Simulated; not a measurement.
# O8Cd2Ag4Ge2, PBE: a self-consistent calculation at fixed positions

Program: an electronic-structure code (development build), plane waves with its own PAW datasets. The cell is a known structure type with other elements put in, at an estimated volume. It was generated, and needn't be a real material.

## Input

Lengths are in Å, energies in eV and positions fractional. Keys for the starting density, mixing and convergence are left out.

```yaml
crystal:
  lattice:
    - [7.450911, 0.0, 0.0]
    - [0.0, 5.865237, 0.0]
    - [0.024689, 0.0, 5.750892]
  atoms:
    - { symbol: O, position: [0.265, 0.773, 0.337] }
    - { symbol: O, position: [0.765, 0.227, 0.837] }
    - { symbol: Cd, position: [0.014, 0.189, 0.004] }
    - { symbol: Cd, position: [0.514, 0.811, 0.504] }
    - { symbol: O, position: [0.737, 0.647, 0.427] }
    - { symbol: O, position: [0.237, 0.353, 0.927] }
    - { symbol: O, position: [0.537, 0.109, 0.391] }
    - { symbol: O, position: [0.037, 0.891, 0.891] }
    - { symbol: Ag, position: [0.75, 0.698, 0.0] }
    - { symbol: Ag, position: [0.25, 0.302, 0.5] }
    - { symbol: Ge, position: [0.261, 0.684, 0.001] }
    - { symbol: Ge, position: [0.761, 0.316, 0.501] }
    - { symbol: O, position: [0.927, 0.167, 0.334] }
    - { symbol: O, position: [0.427, 0.833, 0.834] }
    - { symbol: Ag, position: [0.501, 0.199, 0.012] }
    - { symbol: Ag, position: [0.001, 0.801, 0.512] }
kpoints:
  mp_grid: { grid: [3, 3, 3], shift: [0.0, 0.5, 0.5] }
magnetization:
  spin_polarized: false
scf:
  occupations: { method: fermi_dirac }
  lower_state_search: "off"
hamiltonian:
  pseudopotentials: { kind: paw }
  xc: pbe
basis:
  ecutwfc: 420
```

## Result

- Free energy: -59988.4321 eV per cell, -3749.2770 eV per atom (its zero depends on the PAW datasets)
- Energy extrapolated to zero smearing: -59988.4018 eV per cell
- Valence electrons: 192
- k-points at the start of the run: 10
- Spin: not polarised

Electrons near each atom are the smooth valence density's integral over a sphere (radii in Å: O 0.95, Cd 1.40, Ag 1.40, Ge 1.40). The spheres may overlap, only waves up to 11 Å⁻¹ are summed, and the values aren't ionic charges.

| Atom | Electrons |
|---|---|
| O 1 | 5.56 |
| O 2 | 5.56 |
| Cd 3 | 19.47 |
| Cd 4 | 19.47 |
| O 5 | 5.62 |
| O 6 | 5.62 |
| O 7 | 5.63 |
| O 8 | 5.63 |
| Ag 9 | 17.77 |
| Ag 10 | 17.77 |
| Ge 11 | 13.33 |
| Ge 12 | 13.33 |
| O 13 | 5.68 |
| O 14 | 5.68 |
| Ag 15 | 17.98 |
| Ag 16 | 17.98 |

Long-wave Fourier components of the smooth valence density, as its integral over the cell times exp(-iG·r), in electrons:

| h k l | d, Å | Re | Im |
|---|---|---|---|
| 0 1 0 | 5.865 | 12.4 | 0.00 |
| 1 1 0 | 4.609 | -3.66 | -5.45 |
| 1 -1 0 | 4.609 | 3.66 | 5.45 |
| 1 0 1 | 4.562 | 5.51 | -1.23 |
| 1 0 -1 | 4.543 | 3.40 | -3.42 |
| 0 1 1 | 4.106 | -2.30 | -12.4 |
| 0 1 -1 | 4.106 | 2.30 | -12.4 |
| 2 0 0 | 3.725 | 4.43 | 0.94 |
| 1 1 1 | 3.601 | 5.19 | 3.04 |
| 1 -1 1 | 3.601 | 5.19 | 3.04 |
| 1 1 -1 | 3.592 | 6.74 | 0.67 |
| 1 -1 -1 | 3.592 | 6.74 | 0.67 |
| 2 1 0 | 3.145 | 47.9 | -1.38 |
| 2 -1 0 | 3.145 | 47.9 | -1.38 |

This state isn't known to be the ground state.
